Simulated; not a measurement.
# CaMg2Sb2, PBE: a self-consistent calculation at fixed positions

Program: an electronic-structure code (development build), plane waves with its own PAW datasets. The cell is strained, with displaced atoms. It was generated, and needn't be a real material.

## Input

Lengths are in Å, energies in eV and positions fractional. Keys for the starting density, mixing and convergence are left out.

```yaml
crystal:
  lattice:
    - [4.810104, -0.025424, -0.014451]
    - [-2.42707, 4.140555, -0.009221]
    - [-0.023506, -0.03089, 7.777051]
  atoms:
    - { symbol: Ca, position: [0.000485, 0.996071, 0.998538] }
    - { symbol: Mg, position: [0.334009, 0.664054, 0.629896] }
    - { symbol: Mg, position: [0.65556, 0.32908, 0.368155] }
    - { symbol: Sb, position: [0.327934, 0.676884, 0.24412] }
    - { symbol: Sb, position: [0.680632, 0.338027, 0.746853] }
kpoints:
  mp_grid: { grid: [4, 4, 3], shift: [0.5, 0.5, 0.0] }
magnetization:
  spin_polarized: false
scf:
  occupations: { method: fermi_dirac }
  lower_state_search: "off"
hamiltonian:
  pseudopotentials: { kind: paw }
  xc: pbe
basis:
  ecutwfc: 420
```

## Result

- Free energy: -18636.9820 eV per cell, -3727.3964 eV per atom (its zero depends on the PAW datasets)
- Energy extrapolated to zero smearing: -18636.9818 eV per cell
- Valence electrons: 60
- k-points at the start of the run: 24
- Spin: not polarised

Electrons near each atom are the smooth valence density's integral over a sphere (radii in Å: Ca 1.40, Mg 1.40, Sb 1.40). The spheres may overlap, only waves up to 11 Å⁻¹ are summed, and the values aren't ionic charges.

| Atom | Electrons |
|---|---|
| Ca 1 | 8.30 |
| Mg 2 | 8.82 |
| Mg 3 | 8.82 |
| Sb 4 | 13.21 |
| Sb 5 | 13.21 |

Long-wave Fourier components of the smooth valence density, as the integral over the cell of the density times exp(-iG·r), in electrons:

| h k l | d, Å | Re | Im |
|---|---|---|---|
| 0 0 1 | 7.777 | -3.54 | 0.01 |
| 1 -1 0 | 4.175 | -13.3 | -0.54 |
| 1 0 0 | 4.137 | -11.5 | -0.02 |
| 0 1 0 | 4.128 | -11.8 | 0.52 |
| 0 0 2 | 3.888 | -16.0 | -1.12 |
| 1 -1 -1 | 3.680 | 4.00 | -0.02 |
| 1 -1 1 | 3.677 | 18.5 | 0.62 |
| 1 0 -1 | 3.666 | 20.9 | -1.21 |
| 0 1 -1 | 3.658 | 3.12 | 1.71 |
| 1 0 1 | 3.638 | 2.79 | 0.59 |
| 0 1 1 | 3.634 | 19.8 | -0.25 |
| 1 -1 -2 | 2.847 | 3.06 | -0.58 |
| 1 0 -2 | 2.846 | 25.3 | -0.51 |
| 1 -1 2 | 2.844 | 27.7 | 1.00 |

This state isn't known to be the ground state.
